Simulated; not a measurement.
# Cl7Zn2In3, a composed functional: a self-consistent calculation at fixed positions

Program: an electronic-structure code (development build), plane waves with its own PAW datasets. The cell is a known structure type with other elements put in, then strained and with its atoms displaced. It was generated, and needn't be a real material.

## Input

Lengths are in Å, energies in eV and positions fractional. Keys for the starting density, mixing and convergence are left out.

```yaml
crystal:
  lattice:
    - [0.01954, 4.625133, 0.004479]
    - [4.615523, 0.01954, -0.010774]
    - [2.345587, 2.310674, -12.241064]
  atoms:
    - { symbol: Cl, position: [0.509021, 0.50418, 0.996632] }
    - { symbol: Cl, position: [0.615373, 0.118538, 0.79747] }
    - { symbol: Cl, position: [0.106519, 0.613753, 0.794563] }
    - { symbol: Cl, position: [0.388034, 0.895033, 0.200433] }
    - { symbol: Cl, position: [0.899749, 0.383629, 0.206183] }
    - { symbol: Zn, position: [0.397006, 0.400885, 0.195093] }
    - { symbol: Zn, position: [0.600812, 0.596947, 0.799309] }
    - { symbol: In, position: [0.190292, 0.195034, 0.623823] }
    - { symbol: In, position: [0.794625, 0.792334, 0.38117] }
    - { symbol: Cl, position: [0.323744, 0.305026, 0.379326] }
    - { symbol: Cl, position: [0.697167, 0.689326, 0.621548] }
    - { symbol: In, position: [0.995253, 0.014722, 0.999827] }
kpoints:
  mp_grid: { grid: [4, 4, 2], shift: [0.5, 0.5, 0.0] }
magnetization:
  spin_polarized: false
scf:
  occupations: { method: fermi_dirac, width: 0.0138 }
  lower_state_search: "off"
hamiltonian:
  pseudopotentials: { kind: paw }
  xc: { exchange: r2scan, correlation: pbe }
basis:
  ecutwfc: 500
```

## Result

- Free energy: -31081.8234 eV per cell, -2590.1519 eV per atom (its zero depends on the PAW datasets)
- Energy extrapolated to zero smearing: -31081.8234 eV per cell
- Valence electrons: 112
- k-points at the start of the run: 16
- Spin: not polarised

Electrons near each atom are the smooth valence density's integral over a sphere (radii in Å: Cl 1.28, Zn 1.40, In 1.40). The spheres may overlap, only waves up to 11 Å⁻¹ are summed, and the values aren't ionic charges.

| Atom | Electrons |
|---|---|
| Cl 1 | 6.32 |
| Cl 2 | 6.39 |
| Cl 3 | 6.38 |
| Cl 4 | 6.37 |
| Cl 5 | 6.38 |
| Zn 6 | 11.59 |
| Zn 7 | 11.72 |
| In 8 | 11.23 |
| In 9 | 11.21 |
| Cl 10 | 6.32 |
| Cl 11 | 6.35 |
| In 12 | 11.18 |

Long-wave Fourier components of the smooth valence density, as its integral over the cell times exp(-iG·r), in electrons:

| h k l | d, Å | Re | Im |
|---|---|---|---|
| 0 0 1 | 12.238 | 6.62 | 0.61 |
| 0 0 2 | 6.119 | -18.3 | -0.43 |
| 1 0 0 | 4.546 | -8.56 | 0.95 |
| 1 0 1 | 4.543 | -7.67 | 0.45 |
| 0 1 1 | 4.539 | -6.80 | -1.48 |
| 0 1 0 | 4.532 | -9.26 | -1.12 |
| 0 0 3 | 4.079 | 2.05 | -1.24 |
| 1 0 -1 | 4.027 | 3.08 | -1.00 |
| 0 1 2 | 4.025 | 1.82 | -0.63 |
| 1 0 2 | 4.020 | -0.02 | -0.22 |
| 0 1 -1 | 4.009 | 2.73 | -1.16 |
| 0 1 3 | 3.366 | 29.2 | 0.20 |
| 1 0 -2 | 3.365 | 30.0 | 1.75 |
| 1 0 3 | 3.358 | 29.3 | 2.16 |

This state isn't known to be the ground state.
